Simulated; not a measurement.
# Mg4Sn4Sr4, a composed functional: a self-consistent calculation at fixed positions

Program: an electronic-structure code (development build), plane waves with its own PAW datasets. The cell is strained, with displaced atoms. It was generated, and needn't be a real material.

## Input

Lengths are in Å, energies in eV and positions fractional. Keys for the starting density, mixing and convergence are left out.

```yaml
crystal:
  lattice:
    - [8.150944, 0.020307, 0.01774]
    - [0.012214, 4.756219, 0.049115]
    - [0.018976, 0.087349, 8.740425]
  atoms:
    - { symbol: Mg, position: [0.660761, 0.296924, 0.079379] }
    - { symbol: Mg, position: [0.839778, 0.660184, 0.533535] }
    - { symbol: Mg, position: [0.097878, 0.281671, 0.416842] }
    - { symbol: Mg, position: [0.358322, 0.722024, 0.954475] }
    - { symbol: Sn, position: [0.28724, 0.20837, 0.099632] }
    - { symbol: Sn, position: [0.22444, 0.805927, 0.584027] }
    - { symbol: Sn, position: [0.744304, 0.254423, 0.420789] }
    - { symbol: Sn, position: [0.675037, 0.781347, 0.941143] }
    - { symbol: Sr, position: [0.491389, 0.196551, 0.711025] }
    - { symbol: Sr, position: [0.954395, 0.698929, 0.198087] }
    - { symbol: Sr, position: [0.981803, 0.235959, 0.845858] }
    - { symbol: Sr, position: [0.509895, 0.696664, 0.298548] }
kpoints:
  mp_grid: { grid: [3, 4, 2], shift: [0.0, 0.5, 0.0] }
magnetization:
  spin_polarized: false
scf:
  occupations: { method: gaussian, width: 0.0816 }
  lower_state_search: "off"
hamiltonian:
  pseudopotentials: { kind: paw }
  xc: { exchange: rpw86, correlation: lda }
basis:
  ecutwfc: 420
```

## Result

- Free energy: -46806.6782 eV per cell, -3900.5565 eV per atom (its zero depends on the PAW datasets)
- Energy extrapolated to zero smearing: -46806.6774 eV per cell
- Valence electrons: 136
- k-points at the start of the run: 12
- Spin: not polarised

Electrons near each atom are the smooth valence density's integral over a sphere (radii in Å: Mg 1.40, Sn 1.40, Sr 1.40). The spheres may overlap, only waves up to 11 Å⁻¹ are summed, and the values aren't ionic charges.

| Atom | Electrons |
|---|---|
| Mg 1 | 9.15 |
| Mg 2 | 9.17 |
| Mg 3 | 8.97 |
| Mg 4 | 9.12 |
| Sn 5 | 12.47 |
| Sn 6 | 12.38 |
| Sn 7 | 12.63 |
| Sn 8 | 12.62 |
| Sr 9 | 8.10 |
| Sr 10 | 8.13 |
| Sr 11 | 8.03 |
| Sr 12 | 8.14 |

Long-wave Fourier components of the smooth valence density, as the integral over the cell of the density times exp(-iG·r), in electrons:

| h k l | d, Å | Re | Im |
|---|---|---|---|
| 0 0 1 | 8.739 | 2.96 | -8.15 |
| 1 0 0 | 8.151 | -5.89 | 5.67 |
| 1 0 1 | 5.973 | -13.5 | -3.43 |
| 1 0 -1 | 5.948 | -22.8 | 0.42 |
| 0 1 0 | 4.755 | -3.13 | -1.68 |
| 0 0 2 | 4.370 | 26.7 | 0.82 |
| 0 1 1 | 4.213 | -5.28 | 9.37 |
| 0 1 -1 | 4.142 | 11.9 | -6.97 |
| 1 1 0 | 4.116 | -1.96 | -13.6 |
| 1 -1 0 | 4.099 | -5.64 | -4.42 |
| 2 0 0 | 4.075 | -17.7 | -2.73 |
| 1 0 2 | 3.858 | -16.1 | 8.37 |
| 1 0 -2 | 3.844 | 17.3 | 1.20 |
| 1 1 1 | 3.753 | -8.66 | 2.83 |

This state isn't known to be the ground state.
